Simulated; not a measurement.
# TmSe3, PBE0: a self-consistent calculation at fixed positions

Program: an electronic-structure code (development build), plane waves with its own PAW datasets. The cell is a known structure type with other elements put in, at an estimated volume. It was generated, and needn't be a real material.

## Input

Lengths are in Å, energies in eV and positions fractional. Keys for the starting density, mixing and convergence are left out.

```yaml
crystal:
  lattice:
    - [4.632118, 0.0, 0.0]
    - [0.0, 4.632118, 0.0]
    - [0.0, 0.0, 4.632118]
  atoms:
    - { symbol: Tm, position: [0.0, 0.0, 0.0] }
    - { symbol: Se, position: [0.0, 0.5, 0.5] }
    - { symbol: Se, position: [0.5, 0.0, 0.5] }
    - { symbol: Se, position: [0.5, 0.5, 0.0] }
kpoints:
  mp_grid: { grid: [2, 2, 2], shift: [0, 0, 0] }
magnetization:
  spin_polarized: false
scf:
  occupations: { method: fermi_dirac }
hamiltonian:
  pseudopotentials: { kind: paw }
  xc: pbe0
basis:
  ecutwfc: 420
```

## Result

The hybrid ran on the mesh above. Its free energy and density were then corrected to a 4×4×4 mesh, by adding the change that a PBE run showed between the two meshes.

- Free energy: -29320.0156 eV per cell, -7330.0039 eV per atom (its zero depends on the PAW datasets)
- Valence electrons: 71
- Spin: not polarised

Electrons near each atom are the smooth valence density's integral over a sphere (radii in Å: Tm 1.40, Se 1.40). The spheres may overlap, only waves up to 11 Å⁻¹ are summed, and the values aren't ionic charges.

| Atom | Electrons |
|---|---|
| Tm 1 | 20.50 |
| Se 2 | 14.71 |
| Se 3 | 14.71 |
| Se 4 | 14.71 |

Long-wave Fourier components of the smooth valence density, as its integral over the cell times exp(-iG·r), in electrons:

| h k l | d, Å | Re | Im |
|---|---|---|---|
| 0 0 1 | 4.632 | 5.48 | 0.00 |
| 0 1 0 | 4.632 | 5.47 | 0.00 |
| 1 0 0 | 4.632 | 5.48 | 0.00 |
| 0 1 1 | 3.275 | 4.91 | 0.00 |
| 0 1 -1 | 3.275 | 4.91 | 0.00 |
| 1 0 1 | 3.275 | 4.93 | 0.00 |
| 1 0 -1 | 3.275 | 4.93 | 0.00 |
| 1 1 0 | 3.275 | 4.91 | 0.00 |
| 1 -1 0 | 3.275 | 4.91 | 0.00 |
| 1 1 1 | 2.674 | 44.6 | 0.00 |
| 1 1 -1 | 2.674 | 44.6 | 0.00 |
| 1 -1 1 | 2.674 | 44.6 | 0.00 |
| 1 -1 -1 | 2.674 | 44.6 | 0.00 |
| 0 0 2 | 2.316 | 39.8 | 0.00 |

A later search on this cell and these settings reached a state 82 meV per atom lower, so the state above isn't the ground state.
